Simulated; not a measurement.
# C2N2Br2H10, r2SCAN: a self-consistent calculation at fixed positions

Program: an electronic-structure code (development build), plane waves with its own PAW datasets. The cell matches entry 2227485 of the Crystallography Open Database, at 1.035 times its volume per atom.

## Input

Lengths are in Å, energies in eV and positions fractional. Keys for the starting density, mixing and convergence are left out.

```yaml
crystal:
  lattice:
    - [7.66039253, 2.40768201, 0.0]
    - [7.66039253, -2.40768201, 0.0]
    - [0.95633506, 0.0, -4.7759998]
  atoms:
    - { symbol: C, position: [0.47174, 0.47174, 0.6484] }
    - { symbol: C, position: [0.52826, 0.52826, 0.3516] }
    - { symbol: "N", position: [0.3742, 0.3742, 0.6342] }
    - { symbol: "N", position: [0.6258, 0.6258, 0.3658] }
    - { symbol: Br, position: [0.1511, 0.1511, 0.82838] }
    - { symbol: Br, position: [0.8489, 0.8489, 0.17162] }
    - { symbol: H, position: [0.6475, 0.3155, 0.754] }
    - { symbol: H, position: [0.6845, 0.3525, 0.246] }
    - { symbol: H, position: [0.3525, 0.6845, 0.246] }
    - { symbol: H, position: [0.3155, 0.6475, 0.754] }
    - { symbol: H, position: [0.344, 0.344, 0.797] }
    - { symbol: H, position: [0.656, 0.656, 0.203] }
    - { symbol: H, position: [0.5059, 0.2119, 0.543] }
    - { symbol: H, position: [0.7881, 0.4941, 0.457] }
    - { symbol: H, position: [0.4941, 0.7881, 0.457] }
    - { symbol: H, position: [0.2119, 0.5059, 0.543] }
kpoints:
  mp_grid: { grid: [4, 4, 4], shift: [0.0, 0.0, 0.0] }
magnetization:
  spin_polarized: false
scf:
  occupations: { method: fermi_dirac }
  lower_state_search: "off"
hamiltonian:
  pseudopotentials: { kind: paw }
  xc: r2scan
total_charge: -2
basis:
  ecutwfc: 500
```

## Result

- Free energy: -7007.0778 eV per cell, -437.9424 eV per atom (its zero depends on the PAW datasets)
- Energy extrapolated to zero smearing: -7007.0339 eV per cell
- Valence electrons: 44
- k-points at the start of the run: 24
- Spin: not polarised

Electrons near each atom are the smooth valence density's integral over a sphere (radii in Å: C 1.06, N 1.02, Br 1.40, H 0.66). The spheres may overlap, only waves up to 11 Å⁻¹ are summed, and the values aren't ionic charges.

| Atom | Electrons |
|---|---|
| C 1 | 4.96 |
| C 2 | 4.96 |
| N 3 | 6.13 |
| N 4 | 6.13 |
| Br 5 | 6.18 |
| Br 6 | 6.18 |
| H 7 | 1.05 |
| H 8 | 1.05 |
| H 9 | 1.05 |
| H 10 | 1.05 |
| H 11 | 1.39 |
| H 12 | 1.39 |
| H 13 | 1.24 |
| H 14 | 1.24 |
| H 15 | 1.24 |
| H 16 | 1.24 |

Long-wave Fourier components of the smooth valence density, as its integral over the cell times exp(-iG·r), in electrons:

| h k l | d, Å | Re | Im |
|---|---|---|---|
| 1 1 0 | 7.511 | 4.91 | 0.00 |
| 0 0 1 | 4.776 | -7.10 | 0.00 |
| 0 1 0 | 4.585 | -9.69 | 0.00 |
| 1 0 0 | 4.585 | -9.69 | 0.00 |
| 1 1 1 | 4.445 | -7.16 | 0.00 |
| 2 2 0 | 3.756 | -10.5 | 0.00 |
| 1 1 -1 | 3.714 | -0.78 | 0.00 |
| 1 2 0 | 3.471 | -5.01 | 0.00 |
| 2 1 0 | 3.471 | -5.01 | 0.00 |
| 0 1 1 | 3.412 | 20.3 | 0.00 |
| 1 0 1 | 3.412 | 20.3 | 0.00 |
| 2 2 1 | 3.282 | -4.59 | 0.00 |
| 0 1 -1 | 3.213 | -1.90 | 0.00 |
| 1 0 -1 | 3.213 | -1.90 | 0.00 |

This state isn't known to be the ground state.
